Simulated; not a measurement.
# O8RbCr4, a composed functional: a self-consistent calculation at fixed positions

Program: an electronic-structure code (development build), plane waves with its own PAW datasets. The cell is disordered. It was generated, and needn't be a real material.

## Input

Lengths are in Å, energies in eV and positions fractional. Keys for the starting density, mixing and convergence are left out.

```yaml
crystal:
  lattice:
    - [5.674961, -0.006106, 0.844687]
    - [-0.083557, 5.228599, 0.435071]
    - [-0.441448, -1.017207, 5.371529]
  atoms:
    - { symbol: O, position: [0.65979, 0.201005, 0.768209] }
    - { symbol: O, position: [0.75329, 0.171395, 0.393983] }
    - { symbol: O, position: [0.703437, 0.373687, 0.126962] }
    - { symbol: O, position: [0.508853, 0.365652, 0.415822] }
    - { symbol: Rb, position: [0.155309, 0.557838, 0.17623] }
    - { symbol: O, position: [0.844846, 0.089536, 0.017125] }
    - { symbol: O, position: [0.886672, 0.872151, 0.757944] }
    - { symbol: Cr, position: [0.007669, 0.325502, 0.664989] }
    - { symbol: Cr, position: [0.441499, 0.046947, 0.04941] }
    - { symbol: O, position: [0.238681, 0.953554, 0.604763] }
    - { symbol: O, position: [0.966406, 0.960891, 0.457086] }
    - { symbol: Cr, position: [0.586069, 0.61161, 0.788452] }
    - { symbol: Cr, position: [0.647349, 0.764919, 0.344417] }
kpoints:
  mp_grid: { grid: [3, 4, 4], shift: [0.5, 0.5, 0.0] }
magnetization:
  spin_polarized: false
scf:
  occupations: { method: cold, width: 0.1093 }
  lower_state_search: "off"
hamiltonian:
  pseudopotentials: { kind: paw }
  xc: { exchange: r2scan, correlation: pbe }
basis:
  ecutwfc: 500
```

## Result

- Free energy: -21317.0511 eV per cell, -1639.7732 eV per atom (its zero depends on the PAW datasets)
- Energy extrapolated to zero smearing: -21317.0525 eV per cell
- Valence electrons: 113
- k-points at the start of the run: 24
- Spin: not polarised

Electrons near each atom are the smooth valence density's integral over a sphere (radii in Å: O 0.95, Rb 1.40, Cr 1.40). The spheres may overlap, only waves up to 11 Å⁻¹ are summed, and the values aren't ionic charges.

| Atom | Electrons |
|---|---|
| O 1 | 5.52 |
| O 2 | 5.50 |
| O 3 | 5.52 |
| O 4 | 5.49 |
| Rb 5 | 7.58 |
| O 6 | 5.46 |
| O 7 | 5.45 |
| Cr 8 | 12.88 |
| Cr 9 | 12.93 |
| O 10 | 5.40 |
| O 11 | 5.54 |
| Cr 12 | 13.00 |
| Cr 13 | 13.00 |

Long-wave Fourier components of the smooth valence density, as the integral over the cell of the density times exp(-iG·r), in electrons:

| h k l | d, Å | Re | Im |
|---|---|---|---|
| 1 0 0 | 5.725 | -10.2 | 24.9 |
| 0 0 1 | 5.445 | -4.00 | 4.60 |
| 0 1 0 | 5.220 | 7.43 | -5.87 |
| 1 0 1 | 4.079 | -11.6 | 7.27 |
| 0 1 -1 | 3.977 | -2.30 | 0.03 |
| 1 1 0 | 3.861 | 3.64 | -8.98 |
| 1 -1 0 | 3.853 | 1.65 | 7.41 |
| 1 0 -1 | 3.824 | -11.1 | -10.8 |
| 0 1 1 | 3.589 | 6.11 | -5.02 |
| 1 -1 1 | 3.338 | -15.0 | 0.92 |
| 1 1 -1 | 3.198 | -18.0 | -1.06 |
| 1 1 1 | 3.103 | 6.47 | 9.16 |
| 1 -1 -1 | 2.982 | -11.2 | -11.2 |
| 2 0 0 | 2.863 | 9.67 | -12.2 |

This state isn't known to be the ground state. Spin polarisation was switched off, and a magnetic state may lie much lower.
